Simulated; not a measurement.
# Tl4Pb2Hf2S8, PBE: a self-consistent calculation at fixed positions

Program: an electronic-structure code (development build), plane waves with its own PAW datasets. The cell is strained, with displaced atoms. It was generated, and needn't be a real material.

## Input

Lengths are in Å, energies in eV and positions fractional. Keys for the starting density, mixing and convergence are left out.

```yaml
crystal:
  lattice:
    - [-0.020559, 8.057789, 0.002351]
    - [7.619731, -4.048227, 0.015449]
    - [2.164499, -0.007344, -6.202229]
  atoms:
    - { symbol: Tl, position: [0.607167, 0.490613, 0.782739] }
    - { symbol: Tl, position: [0.127597, 0.497842, 0.741844] }
    - { symbol: Tl, position: [0.376781, 0.507827, 0.220902] }
    - { symbol: Tl, position: [0.863632, 0.465193, 0.270333] }
    - { symbol: Pb, position: [0.606875, 0.974777, 0.785874] }
    - { symbol: Pb, position: [0.372914, 0.991613, 0.226835] }
    - { symbol: Hf, position: [0.146452, 0.995726, 0.725853] }
    - { symbol: Hf, position: [0.886525, 0.014419, 0.247661] }
    - { symbol: S, position: [0.169828, 0.195461, 0.038674] }
    - { symbol: S, position: [0.987399, 0.782919, 0.523359] }
    - { symbol: S, position: [0.819397, 0.789901, 0.05577] }
    - { symbol: S, position: [0.981882, 0.174589, 0.528502] }
    - { symbol: S, position: [0.439643, 0.20185, 0.550595] }
    - { symbol: S, position: [0.227899, 0.794245, 0.965755] }
    - { symbol: S, position: [0.575714, 0.780657, 0.490159] }
    - { symbol: S, position: [0.754012, 0.218639, 0.046273] }
kpoints:
  mp_grid: { grid: [3, 3, 3], shift: [0.0, 0.5, 0.0] }
magnetization:
  spin_polarized: false
scf:
  occupations: { method: fermi_dirac }
  lower_state_search: "off"
hamiltonian:
  pseudopotentials: { kind: paw }
  xc: pbe
basis:
  ecutwfc: 420
```

## Result

- Free energy: -108260.1464 eV per cell, -6766.2591 eV per atom (its zero depends on the PAW datasets)
- Energy extrapolated to zero smearing: -108260.1452 eV per cell
- Valence electrons: 180
- k-points at the start of the run: 14
- Spin: not polarised

Electrons near each atom are the smooth valence density's integral over a sphere (radii in Å: Tl 1.40, Pb 1.40, Hf 1.40, S 1.32). The spheres may overlap, only waves up to 11 Å⁻¹ are summed, and the values aren't ionic charges.

| Atom | Electrons |
|---|---|
| Tl 1 | 11.21 |
| Tl 2 | 11.19 |
| Tl 3 | 11.17 |
| Tl 4 | 11.22 |
| Pb 5 | 11.92 |
| Pb 6 | 11.92 |
| Hf 7 | 24.25 |
| Hf 8 | 24.24 |
| S 9 | 5.55 |
| S 10 | 5.39 |
| S 11 | 5.36 |
| S 12 | 5.42 |
| S 13 | 5.51 |
| S 14 | 5.51 |
| S 15 | 5.35 |
| S 16 | 5.39 |

Long-wave Fourier components of the smooth valence density, as its integral over the cell times exp(-iG·r), in electrons:

| h k l | d, Å | Re | Im |
|---|---|---|---|
| 0 1 0 | 7.190 | 38.2 | -0.97 |
| 1 -1 0 | 7.043 | 18.1 | -0.60 |
| 1 0 0 | 7.016 | 19.2 | -3.19 |
| 0 0 1 | 6.207 | 2.95 | -0.82 |
| 0 1 1 | 5.714 | -6.60 | -0.82 |
| 1 -1 -1 | 5.080 | -25.7 | 5.00 |
| 1 0 1 | 5.066 | 17.4 | -3.84 |
| 1 -1 1 | 4.324 | 16.4 | 1.20 |
| 1 0 -1 | 4.320 | -26.3 | 6.19 |
| 1 -2 0 | 4.128 | 12.3 | -3.37 |
| 1 1 0 | 4.111 | 18.0 | -7.06 |
| 0 1 -1 | 4.083 | 2.62 | 0.33 |
| 2 -1 0 | 4.029 | -5.84 | 1.22 |
| 1 -2 -1 | 3.997 | -25.8 | 5.54 |

This state isn't known to be the ground state.
